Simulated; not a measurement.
# FeO3Ba, r2SCAN0: a self-consistent calculation at fixed positions

Program: an electronic-structure code (development build), plane waves with its own PAW datasets. The cell is strained, with displaced atoms. It was generated, and needn't be a real material.

## Input

Lengths are in Å, energies in eV and positions fractional. Keys for the starting density, mixing and convergence are left out.

```yaml
crystal:
  lattice:
    - [4.078056, -0.019238, -0.001268]
    - [-0.019238, 4.076614, 0.014]
    - [-0.001268, 0.014, 4.058142]
  atoms:
    - { symbol: Fe, position: [0.47667, 0.553153, 0.46284], spin: 4.0 }
    - { symbol: O, position: [0.527361, 0.45488, 0.980922] }
    - { symbol: O, position: [0.963553, 0.456888, 0.508328] }
    - { symbol: O, position: [0.526274, 0.031765, 0.467284] }
    - { symbol: Ba, position: [0.024262, 0.009075, 0.023693] }
kpoints:
  mp_grid: { grid: [3, 3, 3], shift: [0, 0, 0] }
magnetization:
  spin_polarized: true
scf:
  occupations: { method: fermi_dirac }
hamiltonian:
  pseudopotentials: { kind: paw }
  xc: r2scan0
basis:
  ecutwfc: 500
```

## Result

The hybrid ran on the mesh above. Its free energy and density were then corrected to a 5×5×5 mesh, by adding the change that an r2SCAN run showed between the two meshes.

- Free energy: -12154.4487 eV per cell, -2430.8897 eV per atom (its zero depends on the PAW datasets)
- Valence electrons: 44
- k-points at the start of the run: 14
- Spin: collinear
- Total spin moment of the cell: about 4.0 μB

Electrons near each atom are the smooth valence density's integral over a sphere (radii in Å: Fe 1.40, O 0.95, Ba 1.40). The spheres may overlap, only waves up to 11 Å⁻¹ are summed, and the values aren't ionic charges. The spin moments are the program's own, from other spheres that don't overlap.

| Atom | Electrons | Spin moment, μB |
|---|---|---|
| Fe 1 | 15.43 | 3.85 |
| O 2 | 5.63 | -0.07 |
| O 3 | 5.63 | -0.07 |
| O 4 | 5.65 | -0.01 |
| Ba 5 | 7.39 | 0.00 |

Long-wave Fourier components of the smooth valence density, as its integral over the cell times exp(-iG·r), in electrons:

| h k l | d, Å | Re | Im |
|---|---|---|---|
| 1 0 0 | 4.078 | -12.4 | 0.29 |
| 0 1 0 | 4.076 | -11.6 | -0.03 |
| 0 0 1 | 4.058 | -12.2 | -3.90 |
| 1 -1 0 | 2.897 | 7.91 | 2.83 |
| 0 1 1 | 2.886 | 9.68 | -2.56 |
| 1 0 -1 | 2.877 | 9.54 | -2.51 |
| 1 0 1 | 2.876 | 8.68 | 2.72 |
| 1 1 0 | 2.869 | 10.0 | -2.74 |
| 0 1 -1 | 2.866 | 7.96 | -3.13 |
| 1 -1 -1 | 2.364 | 3.14 | -4.87 |
| 1 -1 1 | 2.352 | 5.38 | -7.41 |
| 1 1 1 | 2.348 | 2.83 | 0.77 |
| 1 1 -1 | 2.338 | 3.13 | 3.71 |
| 2 0 0 | 2.039 | 17.7 | 1.52 |

This state isn't known to be the ground state. A hybrid can settle in a wrong state on a partly filled d or f shell, so these values are doubtful.
